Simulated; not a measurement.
# F6KTl2Mo, PBE: a self-consistent calculation at fixed positions

Program: an electronic-structure code (development build), plane waves with its own PAW datasets. The cell matches entry 1527541 of the Crystallography Open Database, at 0.984 times its volume per atom.

## Input

Lengths are in Å, energies in eV and positions fractional. Keys for the starting density, mixing and convergence are left out.

```yaml
crystal:
  lattice:
    - [0.0, 4.46375994, 4.46375994]
    - [4.46375994, 0.0, 4.46375994]
    - [4.46375994, 4.46375994, 0.0]
  atoms:
    - { symbol: F, position: [0.773, 0.227, 0.227], spin: 0.0 }
    - { symbol: F, position: [0.227, 0.773, 0.227], spin: 0.0 }
    - { symbol: F, position: [0.227, 0.773, 0.773], spin: 0.0 }
    - { symbol: F, position: [0.773, 0.227, 0.773], spin: 0.0 }
    - { symbol: F, position: [0.227, 0.227, 0.773], spin: 0.0 }
    - { symbol: F, position: [0.773, 0.773, 0.227], spin: 0.0 }
    - { symbol: K, position: [0.5, 0.5, 0.5], spin: 0.0 }
    - { symbol: Tl, position: [0.25, 0.25, 0.25], spin: 0.0 }
    - { symbol: Tl, position: [0.75, 0.75, 0.75], spin: 0.0 }
    - { symbol: Mo, position: [0.0, 0.0, 0.0], spin: 2.0 }
kpoints:
  mp_grid: { grid: [4, 4, 4], shift: [0.0, 0.0, 0.0] }
magnetization:
  spin_polarized: true
scf:
  occupations: { method: fermi_dirac }
hamiltonian:
  pseudopotentials: { kind: paw }
  xc: pbe
basis:
  ecutwfc: 420
```

## Result

- Free energy: -34237.3952 eV per cell, -3423.7395 eV per atom (its zero depends on the PAW datasets)
- Energy extrapolated to zero smearing: -34237.3837 eV per cell
- Valence electrons: 91
- k-points at the start of the run: 8
- Spin: collinear
- Total spin moment of the cell: about 3.0 μB

Electrons near each atom are the smooth valence density's integral over a sphere (radii in Å: F 0.96, K 1.40, Tl 1.40, Mo 1.40). The spheres may overlap, only waves up to 11 Å⁻¹ are summed, and the values aren't ionic charges. The spin moments are the program's own, from other spheres that don't overlap.

| Atom | Electrons | Spin moment, μB |
|---|---|---|
| F 1 | 6.71 | 0.04 |
| F 2 | 6.71 | 0.04 |
| F 3 | 6.71 | 0.04 |
| F 4 | 6.71 | 0.04 |
| F 5 | 6.71 | 0.04 |
| F 6 | 6.71 | 0.04 |
| K 7 | 7.98 | 0.00 |
| Tl 8 | 11.08 | 0.01 |
| Tl 9 | 11.08 | 0.01 |
| Mo 10 | 12.96 | 1.60 |

Long-wave Fourier components of the smooth valence density, as its integral over the cell times exp(-iG·r), in electrons:

| h k l | d, Å | Re | Im |
|---|---|---|---|
| 0 0 1 | 5.154 | 9.50 | 0.00 |
| 0 1 0 | 5.154 | 9.50 | 0.00 |
| 1 0 0 | 5.154 | 9.50 | 0.00 |
| 1 1 1 | 5.154 | 9.50 | 0.00 |
| 0 1 1 | 4.464 | 11.4 | 0.00 |
| 1 0 1 | 4.464 | 11.4 | 0.00 |
| 1 1 0 | 4.464 | 11.4 | 0.00 |
| 1 2 1 | 3.156 | 17.5 | 0.00 |
| 2 1 1 | 3.156 | 17.5 | 0.00 |
| 0 1 -1 | 3.156 | 17.5 | 0.00 |
| 1 0 -1 | 3.156 | 17.5 | 0.00 |
| 1 1 2 | 3.156 | 17.5 | 0.00 |
| 1 -1 0 | 3.156 | 17.5 | 0.00 |
| 0 1 2 | 2.692 | 0.91 | 0.00 |

This state isn't known to be the ground state.
